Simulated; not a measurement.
# Re2Si2Na2, LDA: a self-consistent calculation at fixed positions

Program: an electronic-structure code (development build), plane waves with its own PAW datasets. The cell is a known structure type with other elements put in, at an estimated volume. It was generated, and needn't be a real material.

## Input

Lengths are in Å, energies in eV and positions fractional. Keys for the starting density, mixing and convergence are left out.

```yaml
crystal:
  lattice:
    - [4.14192, 0.0, 0.0]
    - [0.0, 4.14192, 0.0]
    - [0.0, 0.0, 7.391348]
  atoms:
    - { symbol: Re, position: [0.75, 0.25, 0.0] }
    - { symbol: Re, position: [0.25, 0.75, 0.0] }
    - { symbol: Si, position: [0.25, 0.25, 0.223] }
    - { symbol: Si, position: [0.75, 0.75, 0.777] }
    - { symbol: Na, position: [0.25, 0.25, 0.622] }
    - { symbol: Na, position: [0.75, 0.75, 0.378] }
kpoints:
  mp_grid: { grid: [4, 4, 3], shift: [0.0, 0.0, 0.5] }
magnetization:
  spin_polarized: false
scf:
  occupations: { method: fermi_dirac }
  lower_state_search: "off"
hamiltonian:
  pseudopotentials: { kind: paw }
  xc: lda
basis:
  ecutwfc: 420
```

## Result

- Free energy: -25363.8310 eV per cell, -4227.3052 eV per atom (its zero depends on the PAW datasets)
- Energy extrapolated to zero smearing: -25363.7850 eV per cell
- Valence electrons: 56
- k-points at the start of the run: 12
- Spin: not polarised

Electrons near each atom are the smooth valence density's integral over a sphere (radii in Å: Re 1.40, Si 1.40, Na 1.40). The spheres may overlap, only waves up to 11 Å⁻¹ are summed, and the values aren't ionic charges.

| Atom | Electrons |
|---|---|
| Re 1 | 13.43 |
| Re 2 | 13.43 |
| Si 3 | 3.33 |
| Si 4 | 3.33 |
| Na 5 | 8.30 |
| Na 6 | 8.30 |

Long-wave Fourier components of the smooth valence density, as its integral over the cell times exp(-iG·r), in electrons:

| h k l | d, Å | Re | Im |
|---|---|---|---|
| 0 0 1 | 7.391 | 16.0 | 0.00 |
| 0 0 2 | 3.696 | 16.9 | 0.00 |
| 0 1 1 | 3.613 | 6.61 | 0.00 |
| 0 1 -1 | 3.613 | -6.61 | 0.00 |
| 1 0 1 | 3.613 | 6.61 | 0.00 |
| 1 0 -1 | 3.613 | -6.61 | 0.00 |
| 1 1 0 | 2.929 | 0.70 | 0.00 |
| 1 -1 0 | 2.929 | -0.70 | 0.00 |
| 0 1 2 | 2.758 | -13.3 | 0.00 |
| 0 1 -2 | 2.758 | 13.3 | 0.00 |
| 1 0 2 | 2.758 | -13.3 | 0.00 |
| 1 0 -2 | 2.758 | 13.3 | 0.00 |
| 1 1 1 | 2.723 | 23.6 | 0.00 |
| 1 1 -1 | 2.723 | 23.6 | 0.00 |

This state isn't known to be the ground state.
